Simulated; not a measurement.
# Tl2Ga2Se4, Hartree-Fock: a self-consistent calculation at fixed positions

Program: an electronic-structure code (development build), plane waves with its own PAW datasets. The cell is strained, with displaced atoms. It was generated, and needn't be a real material.

## Input

Lengths are in Å, energies in eV and positions fractional. Keys for the starting density, mixing and convergence are left out.

```yaml
crystal:
  lattice:
    - [-0.086587, 0.010519, 6.310405]
    - [3.962619, -4.037541, 3.094271]
    - [4.043467, 4.031801, -3.202933]
  atoms:
    - { symbol: Tl, position: [0.26558, 0.983114, 0.980979] }
    - { symbol: Tl, position: [0.76735, 0.008996, 0.032588] }
    - { symbol: Ga, position: [0.704343, 0.49873, 0.487457] }
    - { symbol: Ga, position: [0.243478, 0.532923, 0.505888] }
    - { symbol: Se, position: [0.63735, 0.50599, 0.806579] }
    - { symbol: Se, position: [0.196563, 0.181169, 0.534444] }
    - { symbol: Se, position: [0.297906, 0.535597, 0.190137] }
    - { symbol: Se, position: [0.817418, 0.793842, 0.468025] }
kpoints:
  mp_grid: { grid: [2, 2, 2], shift: [0, 0, 0] }
magnetization:
  spin_polarized: false
scf:
  occupations: { method: fermi_dirac }
hamiltonian:
  pseudopotentials: { kind: paw }
  xc: hf
total_charge: 1
basis:
  ecutwfc: 420
```

## Result

The hybrid ran on the mesh above. Its free energy and density were then corrected to a 4×3×3 mesh, by adding the change that a PBE run showed between the two meshes.

- Free energy: -51841.8986 eV per cell, -6480.2373 eV per atom (its zero depends on the PAW datasets)
- Valence electrons: 115
- k-points at the start of the run: 8
- Spin: not polarised

Electrons near each atom are the smooth valence density's integral over a sphere (radii in Å: Tl 1.40, Ga 1.40, Se 1.40). The spheres may overlap, only waves up to 11 Å⁻¹ are summed, and the values aren't ionic charges.

| Atom | Electrons |
|---|---|
| Tl 1 | 11.11 |
| Tl 2 | 11.00 |
| Ga 3 | 12.10 |
| Ga 4 | 12.36 |
| Se 5 | 15.23 |
| Se 6 | 14.85 |
| Se 7 | 15.25 |
| Se 8 | 15.14 |

Long-wave Fourier components of the smooth valence density, as its integral over the cell times exp(-iG·r), in electrons:

| h k l | d, Å | Re | Im |
|---|---|---|---|
| 0 1 0 | 5.690 | -19.8 | 7.32 |
| 0 0 1 | 5.682 | -19.6 | -1.02 |
| 1 0 -1 | 5.022 | 0.58 | 4.24 |
| 1 0 0 | 4.980 | -5.44 | -3.59 |
| 1 1 -1 | 4.965 | -4.83 | -0.59 |
| 1 1 0 | 4.890 | 1.76 | 0.63 |
| 0 1 -1 | 4.040 | 13.1 | -1.00 |
| 0 1 1 | 4.002 | 26.7 | -1.46 |
| 2 1 -1 | 3.154 | 12.0 | 4.28 |
| 1 -1 -1 | 3.154 | -39.5 | -2.13 |
| 1 -1 0 | 3.153 | 30.1 | 0.43 |
| 1 0 -2 | 3.148 | 32.2 | 3.44 |
| 1 1 -2 | 3.142 | -32.3 | -1.53 |
| 1 0 1 | 3.117 | -20.0 | -4.26 |

This state isn't known to be the ground state.
